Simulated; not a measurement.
# Sc4Sn4Mg2, r2SCAN: a self-consistent calculation at fixed positions

Program: an electronic-structure code (development build), plane waves with its own PAW datasets. The cell is a known structure type with other elements put in, at an estimated volume, with no exact symmetry. It was generated, and needn't be a real material.

## Input

Lengths are in Å, energies in eV and positions fractional. Keys for the starting density, mixing and convergence are left out.

```yaml
crystal:
  lattice:
    - [7.42006138, 0.0404792, 0.02967427]
    - [0.0404792, 7.38595762, -0.03630369]
    - [0.01623754, -0.01986454, 4.02437771]
  atoms:
    - { symbol: Sc, position: [0.16473, 0.67774, 0.502313] }
    - { symbol: Sc, position: [0.323824, 0.176692, 0.499208] }
    - { symbol: Sc, position: [0.833551, 0.318713, 0.480015] }
    - { symbol: Sc, position: [0.667999, 0.827785, 0.498774] }
    - { symbol: Sn, position: [0.371581, 0.873114, 0.995708] }
    - { symbol: Sn, position: [0.130441, 0.381791, 0.994857] }
    - { symbol: Sn, position: [0.635152, 0.122358, 0.998414] }
    - { symbol: Sn, position: [0.875149, 0.632145, 0.999875] }
    - { symbol: Mg, position: [0.000324, 0.005604, 2.1e-05] }
    - { symbol: Mg, position: [0.502772, 0.50458, 0.98949] }
kpoints:
  mp_grid: { grid: [3, 3, 5], shift: [0.5, 0.5, 0.0] }
magnetization:
  spin_polarized: false
scf:
  occupations: { method: methfessel_paxton, width: 0.0232 }
  lower_state_search: "off"
hamiltonian:
  pseudopotentials: { kind: paw }
  xc: r2scan
basis:
  ecutwfc: 500
```

## Result

- Free energy: -36574.8672 eV per cell, -3657.4867 eV per atom (its zero depends on the PAW datasets)
- Energy extrapolated to zero smearing: -36574.8671 eV per cell
- Valence electrons: 120
- k-points at the start of the run: 23
- Spin: not polarised

Electrons near each atom are the smooth valence density's integral over a sphere (radii in Å: Sc 1.40, Sn 1.40, Mg 1.40). The spheres may overlap, only waves up to 11 Å⁻¹ are summed, and the values aren't ionic charges.

| Atom | Electrons |
|---|---|
| Sc 1 | 9.50 |
| Sc 2 | 9.46 |
| Sc 3 | 9.47 |
| Sc 4 | 9.50 |
| Sn 5 | 12.57 |
| Sn 6 | 12.60 |
| Sn 7 | 12.58 |
| Sn 8 | 12.59 |
| Mg 9 | 8.96 |
| Mg 10 | 8.92 |

Long-wave Fourier components of the smooth valence density, as its integral over the cell times exp(-iG·r), in electrons:

| h k l | d, Å | Re | Im |
|---|---|---|---|
| 1 0 0 | 7.420 | 1.19 | 0.01 |
| 0 1 0 | 7.385 | 0.64 | 0.76 |
| 1 1 0 | 5.263 | -12.4 | 0.65 |
| 1 -1 0 | 5.206 | -12.7 | 1.72 |
| 0 0 1 | 4.024 | 25.3 | 0.27 |
| 2 0 0 | 3.710 | -2.23 | -0.73 |
| 0 2 0 | 3.693 | -2.40 | -0.96 |
| 1 0 1 | 3.549 | 1.10 | -0.54 |
| 0 1 -1 | 3.548 | 0.47 | 1.02 |
| 1 0 -1 | 3.525 | -1.33 | 1.23 |
| 0 1 1 | 3.519 | -1.19 | 0.62 |
| 2 1 0 | 3.330 | -5.72 | 2.09 |
| 1 2 0 | 3.321 | 6.40 | -1.61 |
| 2 -1 0 | 3.300 | 3.17 | -1.15 |

This state isn't known to be the ground state.
